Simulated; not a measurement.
# F3Ga3Mg3, PBE with spin-orbit coupling: a self-consistent calculation at fixed positions

Program: an electronic-structure code (development build), plane waves with its own PAW datasets. The cell is a known structure type with other elements put in, at an estimated volume. It was generated, and needn't be a real material.

## Input

Lengths are in Å, energies in eV and positions fractional. Keys for the starting density, mixing and convergence are left out.

```yaml
crystal:
  lattice:
    - [3.292864, 5.703405, 0.0]
    - [-3.292864, 5.703405, 0.0]
    - [0.0, 0.0, 3.98983]
  atoms:
    - { symbol: F, position: [0.4232, 0.5768, 0.0] }
    - { symbol: F, position: [0.5768, 0.0, 0.0] }
    - { symbol: F, position: [0.0, 0.4232, 0.0] }
    - { symbol: Ga, position: [0.0, 0.0, 0.0] }
    - { symbol: Ga, position: [0.3333, 0.3334, 0.5] }
    - { symbol: Ga, position: [0.6667, 0.6666, 0.5] }
    - { symbol: Mg, position: [0.7567, 0.2433, 0.5] }
    - { symbol: Mg, position: [0.2433, 0.0, 0.5] }
    - { symbol: Mg, position: [0.0, 0.7567, 0.5] }
kpoints:
  mp_grid: { grid: [3, 3, 5], shift: [0.0, 0.0, 0.5] }
magnetization:
  noncollinear: true
  spin_orbit: true
scf:
  occupations: { method: fermi_dirac }
hamiltonian:
  pseudopotentials: { kind: paw_fr }
  xc: pbe
basis:
  ecutwfc: 420
```

## Result

- Free energy: -19542.2074 eV per cell, -2171.3564 eV per atom (its zero depends on the PAW datasets)
- Energy extrapolated to zero smearing: -19542.1586 eV per cell
- Valence electrons: 90
- k-points at the start of the run: 12
- Spin: spinor wavefunctions, with every site's spin moment under 0.01 μB

Electrons near each atom are the smooth valence density's integral over a sphere (radii in Å: F 0.96, Ga 1.40, Mg 1.40). The spheres may overlap, only waves up to 11 Å⁻¹ are summed, and the values aren't ionic charges.

| Atom | Electrons |
|---|---|
| F 1 | 6.59 |
| F 2 | 6.59 |
| F 3 | 6.59 |
| Ga 4 | 12.18 |
| Ga 5 | 11.75 |
| Ga 6 | 11.75 |
| Mg 7 | 9.20 |
| Mg 8 | 9.20 |
| Mg 9 | 9.20 |

Long-wave Fourier components of the smooth valence density, as its integral over the cell times exp(-iG·r), in electrons:

| h k l | d, Å | Re | Im |
|---|---|---|---|
| 0 1 0 | 5.703 | 4.53 | 0.00 |
| 1 0 0 | 5.703 | 4.55 | 0.00 |
| 1 1 0 | 5.703 | 4.55 | 0.00 |
| 0 0 1 | 3.990 | -15.6 | 0.00 |
| 1 2 0 | 3.293 | 14.9 | -3.96 |
| 1 -1 0 | 3.293 | 14.9 | -3.96 |
| 2 1 0 | 3.293 | 14.9 | 3.96 |
| 0 1 1 | 3.269 | 6.46 | 0.00 |
| 0 1 -1 | 3.269 | 6.46 | 0.00 |
| 1 0 1 | 3.269 | 6.45 | 0.00 |
| 1 0 -1 | 3.269 | 6.45 | 0.00 |
| 1 1 1 | 3.269 | 6.45 | 0.00 |
| 1 1 -1 | 3.269 | 6.45 | 0.00 |
| 0 2 0 | 2.852 | 4.86 | 0.00 |

This state isn't known to be the ground state.
